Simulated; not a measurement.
# B6Fe6O18, a composed functional +U: a self-consistent calculation at fixed positions

Program: an electronic-structure code (development build), plane waves with its own PAW datasets. The cell is a slab in vacuum. It was generated, and needn't be a real material.

## Input

Lengths are in Å, energies in eV and positions fractional. Keys for the starting density, mixing and convergence are left out.

```yaml
crystal:
  lattice:
    - [4.667728, 0.0, 0.0]
    - [2.342161, -4.216224, 0.0]
    - [0.0, 0.0, 30.74983391]
  atoms:
    - { symbol: B, position: [0.197129, 0.215224, 0.27950794] }
    - { symbol: B, position: [0.881197, 0.85658, 0.44144539] }
    - { symbol: B, position: [0.558062, 0.486908, 0.60408428] }
    - { symbol: B, position: [0.522386, 0.53903, 0.36007394] }
    - { symbol: B, position: [0.205262, 0.161482, 0.52217864] }
    - { symbol: B, position: [0.879535, 0.824079, 0.68639681] }
    - { symbol: Fe, position: [0.86811, 0.864986, 0.32138063] }
    - { symbol: Fe, position: [0.551606, 0.524914, 0.48292949] }
    - { symbol: Fe, position: [0.20366, 0.17553, 0.64520893] }
    - { symbol: Fe, position: [0.22886, 0.188964, 0.40143573] }
    - { symbol: Fe, position: [0.871719, 0.826459, 0.56215418] }
    - { symbol: Fe, position: [0.535126, 0.500264, 0.72357574] }
    - { symbol: O, position: [0.90506, 0.532242, 0.27643175] }
    - { symbol: O, position: [0.571242, 0.156347, 0.4416609] }
    - { symbol: O, position: [0.276303, 0.786236, 0.60441795] }
    - { symbol: O, position: [0.512254, 0.19204, 0.2798699] }
    - { symbol: O, position: [0.172854, 0.857445, 0.44369866] }
    - { symbol: O, position: [0.816639, 0.531462, 0.60570767] }
    - { symbol: O, position: [0.195694, 0.916782, 0.27642426] }
    - { symbol: O, position: [0.87395, 0.544835, 0.44119826] }
    - { symbol: O, position: [0.558635, 0.201891, 0.60250832] }
    - { symbol: O, position: [0.867409, 0.222095, 0.35889988] }
    - { symbol: O, position: [0.512054, 0.892208, 0.51884866] }
    - { symbol: O, position: [0.174257, 0.520227, 0.68237455] }
    - { symbol: O, position: [0.240629, 0.532219, 0.36066222] }
    - { symbol: O, position: [0.899067, 0.194382, 0.52443523] }
    - { symbol: O, position: [0.579161, 0.830357, 0.68309013] }
    - { symbol: O, position: [0.556635, 0.828617, 0.36081948] }
    - { symbol: O, position: [0.208931, 0.485862, 0.52355157] }
    - { symbol: O, position: [0.872953, 0.155465, 0.68455293] }
kpoints:
  mp_grid: { grid: [5, 4, 1], shift: [0.0, 0.0, 0.0] }
magnetization:
  spin_polarized: false
scf:
  occupations: { method: fermi_dirac }
  lower_state_search: "off"
hamiltonian:
  pseudopotentials: { kind: paw }
  xc: { exchange: r2scan, correlation: pbesol }
  hubbard: { projectors: atomic, sites: [{ species: Fe, l: d, u_eff: 3.06 }] }
efield:
  axis: 3
  dipole_correction: true
basis:
  ecutwfc: 500
```

## Result

- Free energy: -38124.3554 eV per cell, -1270.8118 eV per atom (its zero depends on the PAW datasets)
- Energy extrapolated to zero smearing: -38124.0149 eV per cell
- Valence electrons: 222
- k-points at the start of the run: 11
- Spin: not polarised

Electrons near each atom are the smooth valence density's integral over a sphere (radii in Å: B 1.15, Fe 1.40, O 0.95). The spheres may overlap, only waves up to 11 Å⁻¹ are summed, and the values aren't ionic charges.

| Atom | Electrons |
|---|---|
| B 1 | 4.44 |
| B 2 | 4.46 |
| B 3 | 5.41 |
| B 4 | 4.38 |
| B 5 | 4.61 |
| B 6 | 4.28 |
| Fe 7 | 15.59 |
| Fe 8 | 15.57 |
| Fe 9 | 15.59 |
| Fe 10 | 15.57 |
| Fe 11 | 15.47 |
| Fe 12 | 15.14 |
| O 13 | 5.61 |
| O 14 | 5.79 |
| O 15 | 5.81 |
| O 16 | 5.66 |
| O 17 | 5.87 |
| O 18 | 5.90 |
| O 19 | 5.62 |
| O 20 | 5.74 |
| O 21 | 5.85 |
| O 22 | 5.68 |
| O 23 | 5.87 |
| O 24 | 5.82 |
| O 25 | 5.91 |
| O 26 | 5.88 |
| O 27 | 5.84 |
| O 28 | 5.79 |
| O 29 | 5.69 |
| O 30 | 5.73 |

Eigenvalues of the Hubbard occupation matrices (for one spin):

- Fe 7 3d: 0.30 0.34 0.76 0.96 0.97
- Fe 8 3d: 0.27 0.29 0.80 0.98 0.99
- Fe 9 3d: 0.22 0.24 0.92 0.97 0.98
- Fe 10 3d: 0.24 0.30 0.82 0.97 0.99
- Fe 11 3d: 0.25 0.29 0.82 0.98 0.98
- Fe 12 3d: 0.17 0.19 0.99 1.00 1.00

Long-wave Fourier components of the smooth valence density, as its integral over the cell times exp(-iG·r), in electrons:

| h k l | d, Å | Re | Im |
|---|---|---|---|
| 0 0 1 | 30.750 | -145 | -0.32 |
| 0 0 2 | 15.375 | 6.57 | -0.99 |
| 0 0 3 | 10.250 | 47.5 | 1.07 |
| 0 0 4 | 7.688 | -6.09 | 1.72 |
| 0 0 5 | 6.150 | -28.7 | -2.74 |
| 0 0 6 | 5.125 | 8.46 | -1.20 |
| 0 0 7 | 4.393 | 16.5 | 4.28 |
| 0 1 0 | 4.216 | -1.57 | 0.08 |
| 0 1 1 | 4.177 | 2.49 | -16.9 |
| 0 1 -1 | 4.177 | -4.22 | 15.7 |
| 1 1 0 | 4.087 | -3.76 | 0.31 |
| 1 0 0 | 4.080 | -2.26 | 2.25 |
| 0 1 2 | 4.066 | -0.12 | 7.39 |
| 0 1 -2 | 4.066 | -1.01 | -1.95 |

This state isn't known to be the ground state.
